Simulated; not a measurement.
# Ag2, PBE: a self-consistent calculation at fixed positions

Program: an electronic-structure code (development build), plane waves with its own PAW datasets. The system is an isolated atom, molecule or cluster in a periodic box.

## Input

Lengths are in Å, energies in eV and positions fractional. Keys for the starting density, mixing and convergence are left out.

```yaml
crystal:
  lattice:
    - [10.72925, 0.0, 0.0]
    - [0.0, 11.503594, 0.0]
    - [0.0, 0.0, 12.353664]
  atoms:
    - { symbol: Ag, position: [0.968102, 0.127228, 0.167403] }
    - { symbol: Ag, position: [0.817805, 0.913852, 0.04118] }
kpoints:
  mp_grid: { grid: [1, 1, 1], shift: [0.0, 0.0, 0.0] }
magnetization:
  spin_polarized: false
scf:
  occupations: { method: methfessel_paxton, width: 0.0432 }
  lower_state_search: "off"
hamiltonian:
  pseudopotentials: { kind: paw }
  xc: pbe
basis:
  ecutwfc: 420
```

## Result

- Free energy: -15177.1215 eV per cell, -7588.5607 eV per atom (its zero depends on the PAW datasets)
- Energy extrapolated to zero smearing: -15177.1215 eV per cell
- Valence electrons: 38
- k-points at the start of the run: 1
- Spin: not polarised

Electrons near each atom are the smooth valence density's integral over a sphere (radii in Å: Ag 1.40). The spheres may overlap, only waves up to 11 Å⁻¹ are summed, and the values aren't ionic charges.

| Atom | Electrons |
|---|---|
| Ag 1 | 17.78 |
| Ag 2 | 17.78 |

Long-wave Fourier components of the smooth valence density, as its integral over the cell times exp(-iG·r), in electrons:

| h k l | d, Å | Re | Im |
|---|---|---|---|
| 0 0 1 | 12.354 | 27.0 | -20.8 |
| 0 1 0 | 11.504 | 28.7 | -3.72 |
| 1 0 0 | 10.729 | 25.5 | 20.3 |
| 0 1 1 | 8.419 | 12.4 | -12.3 |
| 0 1 -1 | 8.419 | 29.8 | 17.3 |
| 1 0 1 | 8.101 | 23.1 | 0.40 |
| 1 0 -1 | 8.101 | 8.55 | 34.5 |
| 1 1 0 | 7.846 | 12.8 | 7.72 |
| 1 -1 0 | 7.846 | 24.2 | 25.0 |
| 1 1 1 | 6.623 | 1.36 | -0.15 |
| 1 1 -1 | 6.623 | 9.25 | 23.7 |
| 1 -1 1 | 6.623 | 33.5 | 4.94 |
| 1 -1 -1 | 6.623 | 3.26 | 28.5 |
| 0 0 2 | 6.177 | 6.18 | -23.2 |

This state isn't known to be the ground state.
